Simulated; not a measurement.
# Rh3F9, r2SCAN: a self-consistent calculation at fixed positions

Program: an electronic-structure code (development build), plane waves with its own PAW datasets. The cell matches entry 1010417 of the Crystallography Open Database, at 1.013 times its volume per atom.

## Input

Lengths are in Å, energies in eV and positions fractional. Keys for the starting density, mixing and convergence are left out.

```yaml
crystal:
  lattice:
    - [2.450798, 4.244903, 0.0]
    - [-2.450798, 4.244903, 0.0]
    - [0.0, 0.0, 6.840138]
  atoms:
    - { symbol: Rh, position: [0.0, 0.0, 0.0] }
    - { symbol: Rh, position: [0.3333, 0.3334, 0.667] }
    - { symbol: Rh, position: [0.6667, 0.6666, 0.333] }
    - { symbol: F, position: [0.667, 0.0, 0.5] }
    - { symbol: F, position: [0.333, 0.667, 0.5] }
    - { symbol: F, position: [0.0, 0.333, 0.5] }
    - { symbol: F, position: [0.167, 0.666, 0.167] }
    - { symbol: F, position: [0.167, 0.167, 0.167] }
    - { symbol: F, position: [0.666, 0.167, 0.167] }
    - { symbol: F, position: [0.833, 0.334, 0.833] }
    - { symbol: F, position: [0.334, 0.833, 0.833] }
    - { symbol: F, position: [0.833, 0.833, 0.833] }
kpoints:
  mp_grid: { grid: [4, 4, 3], shift: [0.0, 0.0, 0.0] }
magnetization:
  spin_polarized: false
scf:
  occupations: { method: gaussian, width: 0.1211 }
  lower_state_search: "off"
hamiltonian:
  pseudopotentials: { kind: paw }
  xc: r2scan
basis:
  ecutwfc: 500
```

## Result

- Free energy: -26521.9959 eV per cell, -2210.1663 eV per atom (its zero depends on the PAW datasets)
- Energy extrapolated to zero smearing: -26521.9758 eV per cell
- Valence electrons: 114
- k-points at the start of the run: 17
- Spin: not polarised

Electrons near each atom are the smooth valence density's integral over a sphere (radii in Å: Rh 1.40, F 0.96). The spheres may overlap, only waves up to 11 Å⁻¹ are summed, and the values aren't ionic charges.

| Atom | Electrons |
|---|---|
| Rh 1 | 18.19 |
| Rh 2 | 15.87 |
| Rh 3 | 15.87 |
| F 4 | 6.70 |
| F 5 | 6.70 |
| F 6 | 6.70 |
| F 7 | 6.77 |
| F 8 | 6.76 |
| F 9 | 6.76 |
| F 10 | 6.77 |
| F 11 | 6.76 |
| F 12 | 6.76 |

Long-wave Fourier components of the smooth valence density, as the integral over the cell of the density times exp(-iG·r), in electrons:

| h k l | d, Å | Re | Im |
|---|---|---|---|
| 0 1 0 | 4.245 | 6.08 | 0.00 |
| 1 1 0 | 4.245 | 6.10 | 0.00 |
| 1 0 0 | 4.245 | 6.10 | 0.00 |
| 0 1 1 | 3.607 | 29.6 | 0.00 |
| 0 1 -1 | 3.607 | 11.7 | 0.00 |
| 1 1 1 | 3.607 | 11.7 | 0.00 |
| 1 1 -1 | 3.607 | 29.6 | 0.00 |
| 1 0 1 | 3.607 | 29.6 | 0.00 |
| 1 0 -1 | 3.607 | 11.7 | 0.00 |
| 0 0 2 | 3.420 | -0.28 | 0.00 |
| 0 1 2 | 2.663 | -10.3 | 0.00 |
| 0 1 -2 | 2.663 | 33.6 | 0.00 |
| 1 0 2 | 2.663 | -10.3 | 0.00 |
| 1 0 -2 | 2.663 | 33.6 | 0.00 |

This state isn't known to be the ground state.
